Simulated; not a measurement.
# In4O6, r2SCAN: a self-consistent calculation at fixed positions

Program: an electronic-structure code (development build), plane waves with its own PAW datasets. The cell is strained, with displaced atoms. It was generated, and needn't be a real material.

## Input

Lengths are in Å, energies in eV and positions fractional. Keys for the starting density, mixing and convergence are left out.

```yaml
crystal:
  lattice:
    - [2.849984, 4.845181, -0.045148]
    - [-2.774046, 4.801338, -0.05691]
    - [-0.014945, -3.267446, 4.960952]
  atoms:
    - { symbol: In, position: [0.34628, 0.358142, 0.068983] }
    - { symbol: In, position: [0.12607, 0.122063, 0.391215] }
    - { symbol: In, position: [0.647236, 0.647793, 0.941247] }
    - { symbol: In, position: [0.837616, 0.846634, 0.565406] }
    - { symbol: O, position: [0.555049, 0.948872, 0.737877] }
    - { symbol: O, position: [0.233463, 0.543193, 0.748514] }
    - { symbol: O, position: [0.943147, 0.258286, 0.756216] }
    - { symbol: O, position: [0.466474, 0.041894, 0.246562] }
    - { symbol: O, position: [0.741352, 0.474298, 0.249785] }
    - { symbol: O, position: [0.033391, 0.781789, 0.259428] }
kpoints:
  mp_grid: { grid: [4, 4, 4], shift: [0.0, 0.5, 0.5] }
magnetization:
  spin_polarized: false
scf:
  occupations: { method: fermi_dirac }
  lower_state_search: "off"
hamiltonian:
  pseudopotentials: { kind: paw }
  xc: r2scan
basis:
  ecutwfc: 500
```

## Result

- Free energy: -25860.3720 eV per cell, -2586.0372 eV per atom (its zero depends on the PAW datasets)
- Energy extrapolated to zero smearing: -25860.3720 eV per cell
- Valence electrons: 88
- k-points at the start of the run: 32
- Spin: not polarised

Electrons near each atom are the smooth valence density's integral over a sphere (radii in Å: In 1.40, O 0.95). The spheres may overlap, only waves up to 11 Å⁻¹ are summed, and the values aren't ionic charges.

| Atom | Electrons |
|---|---|
| In 1 | 11.39 |
| In 2 | 11.60 |
| In 3 | 11.49 |
| In 4 | 11.66 |
| O 5 | 5.70 |
| O 6 | 5.65 |
| O 7 | 5.66 |
| O 8 | 5.71 |
| O 9 | 5.73 |
| O 10 | 5.77 |

Long-wave Fourier components of the smooth valence density, as its integral over the cell times exp(-iG·r), in electrons:

| h k l | d, Å | Re | Im |
|---|---|---|---|
| 0 0 1 | 4.926 | 1.03 | -2.83 |
| 1 0 0 | 4.634 | 0.79 | 2.67 |
| 1 1 -1 | 4.613 | 1.47 | 0.80 |
| 0 1 0 | 4.567 | 1.21 | 2.26 |
| 1 0 -1 | 4.092 | -10.8 | -0.97 |
| 0 1 -1 | 4.067 | -13.0 | 0.66 |
| 1 1 0 | 4.000 | -13.5 | -0.51 |
| 1 1 -2 | 2.963 | -23.2 | -1.41 |
| 1 0 1 | 2.938 | -21.9 | -2.55 |
| 0 1 1 | 2.913 | -22.2 | -4.26 |
| 1 -1 0 | 2.812 | 17.2 | 0.82 |
| 2 1 -1 | 2.810 | 17.1 | 3.20 |
| 1 2 -1 | 2.772 | 14.1 | 3.48 |
| 1 0 -2 | 2.537 | -3.33 | -1.56 |

This state isn't known to be the ground state.
